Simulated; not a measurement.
# Ho3In3Rh3, PBE: a self-consistent calculation at fixed positions

Program: an electronic-structure code (development build), plane waves with its own PAW datasets. The cell is a known structure type with other elements put in, at an estimated volume. It was generated, and needn't be a real material.

## Input

Lengths are in Å, energies in eV and positions fractional. Keys for the starting density, mixing and convergence are left out.

```yaml
crystal:
  lattice:
    - [3.72059603, 6.44426172, 0.0]
    - [-3.72059603, 6.44426172, 0.0]
    - [0.0, 0.0, 3.88374564]
  atoms:
    - { symbol: Ho, position: [0.59278, 0.40722, 0.5], spin: 4.0 }
    - { symbol: Ho, position: [0.40722, 0.0, 0.5], spin: 4.0 }
    - { symbol: Ho, position: [0.0, 0.59278, 0.5], spin: 4.0 }
    - { symbol: In, position: [0.2555, 0.7445, 0.0], spin: 0.0 }
    - { symbol: In, position: [0.7445, 0.0, 0.0], spin: 0.0 }
    - { symbol: In, position: [0.0, 0.2555, 0.0], spin: 0.0 }
    - { symbol: Rh, position: [0.0, 0.0, 0.5], spin: 1.0 }
    - { symbol: Rh, position: [0.3333, 0.3334, 0.0], spin: 1.0 }
    - { symbol: Rh, position: [0.6667, 0.6666, 0.0], spin: 1.0 }
kpoints:
  mp_grid: { grid: [3, 3, 5], shift: [0.0, 0.0, 0.5] }
magnetization:
  spin_polarized: true
scf:
  occupations: { method: methfessel_paxton, width: 0.112 }
hamiltonian:
  pseudopotentials: { kind: paw }
  xc: pbe
basis:
  ecutwfc: 420
```

## Result

- Free energy: -69966.0046 eV per cell, -7774.0005 eV per atom (its zero depends on the PAW datasets)
- Energy extrapolated to zero smearing: -69966.0011 eV per cell
- Valence electrons: 153
- k-points at the start of the run: 23 (the crystal's symmetry wasn't imposed)
- Spin: collinear
- Total spin moment of the cell: about 10.8 μB

Electrons near each atom are the smooth valence density's integral over a sphere (radii in Å: Ho 1.40, In 1.40, Rh 1.40). The spheres may overlap, only waves up to 11 Å⁻¹ are summed, and the values aren't ionic charges. The spin moments are the program's own, from other spheres that don't overlap.

| Atom | Electrons | Spin moment, μB |
|---|---|---|
| Ho 1 | 18.92 | 3.62 |
| Ho 2 | 18.92 | 3.62 |
| Ho 3 | 18.92 | 3.62 |
| In 4 | 11.67 | -0.01 |
| In 5 | 11.67 | -0.01 |
| In 6 | 11.67 | -0.01 |
| Rh 7 | 16.42 | -0.01 |
| Rh 8 | 16.31 | 0.00 |
| Rh 9 | 16.31 | 0.00 |

Long-wave Fourier components of the smooth valence density, as its integral over the cell times exp(-iG·r), in electrons:

| h k l | d, Å | Re | Im |
|---|---|---|---|
| 1 1 0 | 6.444 | -1.95 | 0.00 |
| 0 1 0 | 6.444 | -1.97 | 0.00 |
| 1 0 0 | 6.444 | -1.95 | 0.00 |
| 0 0 1 | 3.884 | -6.70 | 0.00 |
| 1 2 0 | 3.721 | 8.51 | -12.6 |
| 2 1 0 | 3.721 | 8.52 | 12.6 |
| 1 -1 0 | 3.721 | 8.51 | -12.6 |
| 1 1 1 | 3.326 | -6.05 | 0.00 |
| 1 1 -1 | 3.326 | -6.05 | 0.00 |
| 0 1 1 | 3.326 | -6.06 | 0.00 |
| 0 1 -1 | 3.326 | -6.06 | 0.00 |
| 1 0 1 | 3.326 | -6.05 | 0.00 |
| 1 0 -1 | 3.326 | -6.05 | 0.00 |
| 2 2 0 | 3.222 | 17.3 | 0.00 |

This state isn't known to be the ground state. An open f shell has many self-consistent states, and a run often ends in a higher one.
